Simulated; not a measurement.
# Nb2P2S2, PBE: a self-consistent calculation at fixed positions

Program: an electronic-structure code (development build), plane waves with its own PAW datasets. The cell is strained, with displaced atoms. It was generated, and needn't be a real material.

## Input

Lengths are in Å, energies in eV and positions fractional. Keys for the starting density, mixing and convergence are left out.

```yaml
crystal:
  lattice:
    - [-0.019989, 0.023286, 4.805972]
    - [3.498907, 0.012978, -0.014545]
    - [1.781871, 6.063448, -2.380984]
  atoms:
    - { symbol: Nb, position: [0.64458, 0.902235, 0.251515] }
    - { symbol: Nb, position: [0.348815, 0.116404, 0.746784] }
    - { symbol: P, position: [0.236212, 0.496547, 0.001308] }
    - { symbol: P, position: [0.765597, 0.489404, 0.00205] }
    - { symbol: S, position: [0.211811, 0.788462, 0.420094] }
    - { symbol: S, position: [0.768748, 0.243807, 0.575667] }
kpoints:
  mp_grid: { grid: [4, 5, 3], shift: [0.5, 0.0, 0.5] }
magnetization:
  spin_polarized: false
scf:
  occupations: { method: fermi_dirac }
  lower_state_search: "off"
hamiltonian:
  pseudopotentials: { kind: paw }
  xc: pbe
basis:
  ecutwfc: 420
```

## Result

- Free energy: -12424.9432 eV per cell, -2070.8239 eV per atom (its zero depends on the PAW datasets)
- Energy extrapolated to zero smearing: -12424.8860 eV per cell
- Valence electrons: 48
- k-points at the start of the run: 30
- Spin: not polarised

Electrons near each atom are the smooth valence density's integral over a sphere (radii in Å: Nb 1.40, P 1.39, S 1.32). The spheres may overlap, only waves up to 11 Å⁻¹ are summed, and the values aren't ionic charges.

| Atom | Electrons |
|---|---|
| Nb 1 | 11.34 |
| Nb 2 | 11.30 |
| P 3 | 4.78 |
| P 4 | 4.77 |
| S 5 | 5.40 |
| S 6 | 5.40 |

Long-wave Fourier components of the smooth valence density, as its integral over the cell times exp(-iG·r), in electrons:

| h k l | d, Å | Re | Im |
|---|---|---|---|
| 0 0 1 | 6.068 | -1.20 | -0.20 |
| 1 0 0 | 4.483 | -9.24 | -0.14 |
| 1 0 -1 | 4.453 | -11.8 | -0.11 |
| 0 1 1 | 3.369 | 7.00 | -0.84 |
| 0 1 0 | 3.355 | 8.34 | -0.98 |
| 1 0 1 | 3.110 | 8.16 | 0.03 |
| 1 0 -2 | 3.080 | 4.82 | -0.05 |
| 0 0 2 | 3.034 | -6.99 | -0.14 |
| 1 -1 -1 | 2.840 | -8.32 | -0.23 |
| 1 1 0 | 2.817 | -7.64 | 0.29 |
| 0 1 2 | 2.656 | -14.8 | 0.60 |
| 0 1 -1 | 2.637 | -12.0 | 0.60 |
| 1 -1 -2 | 2.572 | -3.27 | -0.43 |
| 1 -1 0 | 2.572 | -3.50 | -0.56 |

This state isn't known to be the ground state.
